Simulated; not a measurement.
# Al16N15, r2SCAN: a self-consistent calculation at fixed positions

Program: an electronic-structure code (development build), plane waves with its own PAW datasets. The cell is a crystal's, with a point defect. It was generated, and needn't be a real material.

## Input

Lengths are in Å, energies in eV and positions fractional. Keys for the starting density, mixing and convergence are left out.

```yaml
crystal:
  lattice:
    - [6.16950013, 0.0, 0.0]
    - [-3.08475006, 5.34294384, 0.0]
    - [0.0, 0.0, 9.96374271]
  atoms:
    - { symbol: Al, position: [0.166666667, 0.833333333, 0.0] }
    - { symbol: Al, position: [0.166666667, 0.833333333, 0.5] }
    - { symbol: Al, position: [0.166666667, 0.333333333, 0.0], spin: 0.25 }
    - { symbol: Al, position: [0.166666667, 0.333333333, 0.5] }
    - { symbol: Al, position: [0.666666667, 0.833333333, 0.0], spin: 0.25 }
    - { symbol: Al, position: [0.666666667, 0.833333333, 0.5] }
    - { symbol: Al, position: [0.666666667, 0.333333333, 0.0], spin: 0.25 }
    - { symbol: Al, position: [0.666666667, 0.333333333, 0.5] }
    - { symbol: Al, position: [0.333333333, 0.666666667, 0.25] }
    - { symbol: Al, position: [0.333333333, 0.666666667, 0.75] }
    - { symbol: Al, position: [0.333333333, 0.166666667, 0.25] }
    - { symbol: Al, position: [0.333333333, 0.166666667, 0.75] }
    - { symbol: Al, position: [0.833333333, 0.666666667, 0.25] }
    - { symbol: Al, position: [0.833333333, 0.666666667, 0.75] }
    - { symbol: Al, position: [0.833333333, 0.166666667, 0.25] }
    - { symbol: Al, position: [0.833333333, 0.166666667, 0.75], spin: 0.25 }
    - { symbol: "N", position: [0.166666667, 0.833333333, 0.1895] }
    - { symbol: "N", position: [0.166666667, 0.833333333, 0.6895] }
    - { symbol: "N", position: [0.166666667, 0.333333333, 0.1895] }
    - { symbol: "N", position: [0.166666667, 0.333333333, 0.6895] }
    - { symbol: "N", position: [0.666666667, 0.833333333, 0.1895] }
    - { symbol: "N", position: [0.666666667, 0.833333333, 0.6895] }
    - { symbol: "N", position: [0.666666667, 0.333333333, 0.1895] }
    - { symbol: "N", position: [0.666666667, 0.333333333, 0.6895] }
    - { symbol: "N", position: [0.333333333, 0.666666667, 0.4395] }
    - { symbol: "N", position: [0.333333333, 0.666666667, 0.9395] }
    - { symbol: "N", position: [0.333333333, 0.166666667, 0.4395] }
    - { symbol: "N", position: [0.333333333, 0.166666667, 0.9395] }
    - { symbol: "N", position: [0.833333333, 0.666666667, 0.4395] }
    - { symbol: "N", position: [0.833333333, 0.666666667, 0.9395] }
    - { symbol: "N", position: [0.833333333, 0.166666667, 0.4395] }
kpoints:
  mp_grid: { grid: [4, 4, 2], shift: [0.0, 0.0, 0.5] }
magnetization:
  spin_polarized: true
scf:
  occupations: { method: fermi_dirac, width: 0.0476 }
hamiltonian:
  pseudopotentials: { kind: paw }
  xc: r2scan
basis:
  ecutwfc: 500
total_charge: 2
```

## Result

- Free energy: -14481.7366 eV per cell, -467.1528 eV per atom (its zero depends on the PAW datasets)
- Energy extrapolated to zero smearing: -14481.7113 eV per cell
- Valence electrons: 121
- k-points at the start of the run: 5
- Spin: collinear
- Total spin moment of the cell: about 0.7 μB

Electrons near each atom are the smooth valence density's integral over a sphere (radii in Å: Al 1.40, N 1.02). The spheres may overlap, only waves up to 11 Å⁻¹ are summed, and the values aren't ionic charges. The spin moments are the program's own, from other spheres that don't overlap.

| Atom | Electrons | Spin moment, μB |
|---|---|---|
| Al 1 | 3.48 | 0.00 |
| Al 2 | 3.45 | 0.00 |
| Al 3 | 2.99 | 0.01 |
| Al 4 | 3.45 | 0.00 |
| Al 5 | 2.99 | 0.01 |
| Al 6 | 3.45 | 0.00 |
| Al 7 | 2.99 | 0.01 |
| Al 8 | 3.45 | 0.00 |
| Al 9 | 3.46 | 0.00 |
| Al 10 | 3.48 | 0.00 |
| Al 11 | 3.46 | 0.00 |
| Al 12 | 3.48 | 0.00 |
| Al 13 | 3.46 | 0.00 |
| Al 14 | 3.48 | 0.00 |
| Al 15 | 3.47 | 0.00 |
| Al 16 | 3.02 | 0.00 |
| N 17 | 5.20 | 0.01 |
| N 18 | 5.20 | 0.01 |
| N 19 | 5.19 | 0.03 |
| N 20 | 5.19 | 0.03 |
| N 21 | 5.19 | 0.03 |
| N 22 | 5.19 | 0.03 |
| N 23 | 5.19 | 0.03 |
| N 24 | 5.19 | 0.03 |
| N 25 | 5.19 | 0.03 |
| N 26 | 5.19 | 0.02 |
| N 27 | 5.19 | 0.03 |
| N 28 | 5.19 | 0.02 |
| N 29 | 5.19 | 0.03 |
| N 30 | 5.19 | 0.02 |
| N 31 | 5.20 | 0.02 |

Long-wave Fourier components of the smooth valence density, as its integral over the cell times exp(-iG·r), in electrons:

| h k l | d, Å | Re | Im |
|---|---|---|---|
| 0 0 1 | 9.964 | -4.67 | -1.87 |
| 1 -1 0 | 5.343 | 2.29 | -4.10 |
| 0 1 0 | 5.343 | -2.29 | 4.10 |
| 1 0 0 | 5.343 | -2.29 | -4.10 |
| 0 0 2 | 4.982 | -3.42 | -3.24 |
| 1 -1 1 | 4.709 | 3.60 | -2.81 |
| 1 -1 -1 | 4.709 | 0.65 | -4.53 |
| 0 1 1 | 4.709 | -3.60 | 2.81 |
| 0 1 -1 | 4.709 | -0.65 | 4.53 |
| 1 0 1 | 4.709 | -0.65 | -4.53 |
| 1 0 -1 | 4.709 | -3.60 | -2.81 |
| 0 1 2 | 3.644 | -3.94 | 1.10 |
| 0 1 -2 | 3.644 | 0.92 | 3.99 |
| 1 -1 2 | 3.644 | 3.94 | -1.10 |

This state isn't known to be the ground state.
